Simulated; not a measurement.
# Re2Ti2, r2SCAN with spin-orbit coupling: a self-consistent calculation at fixed positions

Program: an electronic-structure code (development build), plane waves with its own PAW datasets. The cell is strained, with displaced atoms. It was generated, and needn't be a real material.

## Input

Lengths are in Å, energies in eV and positions fractional. Keys for the starting density, mixing and convergence are left out.

```yaml
crystal:
  lattice:
    - [6.281535, 0.014897, 0.0026]
    - [0.007448, 3.130815, 0.003049]
    - [0.0013, 0.003049, 3.137324]
  atoms:
    - { symbol: Re, position: [0.994084, 0.991026, 0.012115], spin: 2, spin_axis: [0.00041, 0.00097, 1.0] }
    - { symbol: Re, position: [0.496793, 0.00605, 0.99884], spin: 2, spin_axis: [0.00041, 0.00097, 1.0] }
    - { symbol: Ti, position: [0.273416, 0.483923, 0.512552], spin: 1, spin_axis: [0.00041, 0.00097, 1.0] }
    - { symbol: Ti, position: [0.747848, 0.496341, 0.505247], spin: 1, spin_axis: [0.00041, 0.00097, 1.0] }
kpoints:
  mp_grid: { grid: [3, 6, 6], shift: [0.5, 0.0, 0.5] }
magnetization:
  noncollinear: true
  spin_orbit: true
scf:
  occupations: { method: fermi_dirac }
hamiltonian:
  pseudopotentials: { kind: paw_fr }
  xc: r2scan
basis:
  ecutwfc: 500
```

## Result

- Free energy: -26721.4148 eV per cell, -6680.3537 eV per atom (its zero depends on the PAW datasets)
- Energy extrapolated to zero smearing: -26721.3634 eV per cell
- Valence electrons: 54
- k-points at the start of the run: 108
- Spin: spinor wavefunctions, with every site's spin moment under 0.01 μB

Electrons near each atom are the smooth valence density's integral over a sphere (radii in Å: Re 1.40, Ti 1.40). The spheres may overlap, only waves up to 11 Å⁻¹ are summed, and the values aren't ionic charges.

| Atom | Electrons |
|---|---|
| Re 1 | 13.63 |
| Re 2 | 13.83 |
| Ti 3 | 11.27 |
| Ti 4 | 11.26 |

Long-wave Fourier components of the smooth valence density, as its integral over the cell times exp(-iG·r), in electrons:

| h k l | d, Å | Re | Im |
|---|---|---|---|
| 1 0 0 | 6.282 | -1.70 | 0.34 |
| 2 0 0 | 3.141 | 2.47 | 3.02 |
| 0 0 1 | 3.137 | 2.17 | 0.26 |
| 0 1 0 | 3.131 | 2.16 | -0.79 |
| 1 0 1 | 2.808 | 1.40 | -0.69 |
| 1 1 0 | 2.807 | 0.51 | 0.86 |
| 1 0 -1 | 2.806 | 0.72 | 0.77 |
| 1 -1 0 | 2.797 | 1.62 | -0.81 |
| 2 1 0 | 2.223 | 21.6 | -0.05 |
| 2 0 1 | 2.220 | 21.3 | -1.75 |
| 2 0 -1 | 2.219 | 21.5 | 0.16 |
| 0 1 1 | 2.218 | 21.7 | -0.21 |
| 0 1 -1 | 2.214 | 21.5 | 1.73 |
| 2 -1 0 | 2.212 | 21.2 | -1.52 |

This state isn't known to be the ground state.
